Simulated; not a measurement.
# P4Rh2Tb4, PBE: a self-consistent calculation at fixed positions

Program: an electronic-structure code (development build), plane waves with its own PAW datasets. The cell is a known structure type with other elements put in, then strained and with its atoms displaced. It was generated, and needn't be a real material.

## Input

Lengths are in Å, energies in eV and positions fractional. Keys for the starting density, mixing and convergence are left out.

```yaml
crystal:
  lattice:
    - [-0.046607, 4.323376, 0.020681]
    - [5.416573, -2.220488, -0.019439]
    - [-0.549598, 2.124239, -8.850107]
  atoms:
    - { symbol: P, position: [0.140953, 0.21339, 0.930162] }
    - { symbol: P, position: [0.845161, 0.793785, 0.051621] }
    - { symbol: Rh, position: [0.770889, 0.397568, 0.86491] }
    - { symbol: Rh, position: [0.2069, 0.589218, 0.141166] }
    - { symbol: Tb, position: [0.374267, 0.243683, 0.620259] }
    - { symbol: Tb, position: [0.64705, 0.781817, 0.387189] }
    - { symbol: Tb, position: [0.538338, 0.834101, 0.821163] }
    - { symbol: Tb, position: [0.465113, 0.136734, 0.183065] }
    - { symbol: P, position: [0.03721, 0.647343, 0.631794] }
    - { symbol: P, position: [0.009005, 0.337991, 0.390548] }
kpoints:
  mp_grid: { grid: [5, 4, 2], shift: [0.5, 0.0, 0.0] }
magnetization:
  spin_polarized: false
scf:
  occupations: { method: fermi_dirac }
  lower_state_search: "off"
hamiltonian:
  pseudopotentials: { kind: paw }
  xc: pbe
basis:
  ecutwfc: 420
```

## Result

- Free energy: -55594.0305 eV per cell, -5559.4031 eV per atom (its zero depends on the PAW datasets)
- Energy extrapolated to zero smearing: -55592.4294 eV per cell
- Valence electrons: 130
- k-points at the start of the run: 22
- Spin: not polarised

Electrons near each atom are the smooth valence density's integral over a sphere (radii in Å: P 1.39, Rh 1.40, Tb 1.40). The spheres may overlap, only waves up to 11 Å⁻¹ are summed, and the values aren't ionic charges.

| Atom | Electrons |
|---|---|
| P 1 | 4.64 |
| P 2 | 4.58 |
| Rh 3 | 16.31 |
| Rh 4 | 16.18 |
| Tb 5 | 16.91 |
| Tb 6 | 16.87 |
| Tb 7 | 16.94 |
| Tb 8 | 16.89 |
| P 9 | 4.51 |
| P 10 | 4.47 |

Long-wave Fourier components of the smooth valence density, as its integral over the cell times exp(-iG·r), in electrons:

| h k l | d, Å | Re | Im |
|---|---|---|---|
| 0 0 1 | 8.861 | 11.1 | 0.95 |
| 0 1 0 | 5.383 | -4.26 | 0.15 |
| 0 1 -1 | 4.723 | -14.4 | 3.64 |
| 0 1 1 | 4.487 | 2.42 | -2.76 |
| 0 0 2 | 4.431 | -15.7 | 1.01 |
| 1 -1 1 | 3.952 | -16.6 | 2.30 |
| 1 -1 0 | 3.930 | -8.76 | 1.85 |
| 1 0 0 | 3.909 | -31.1 | 1.18 |
| 1 0 1 | 3.859 | -4.54 | -1.61 |
| 0 1 -2 | 3.522 | 15.7 | -1.41 |
| 1 -1 2 | 3.356 | -11.2 | 3.42 |
| 1 0 -1 | 3.348 | 12.5 | 2.13 |
| 0 1 2 | 3.328 | -25.8 | 1.55 |
| 1 -1 -1 | 3.317 | -27.1 | -3.44 |

This state isn't known to be the ground state.
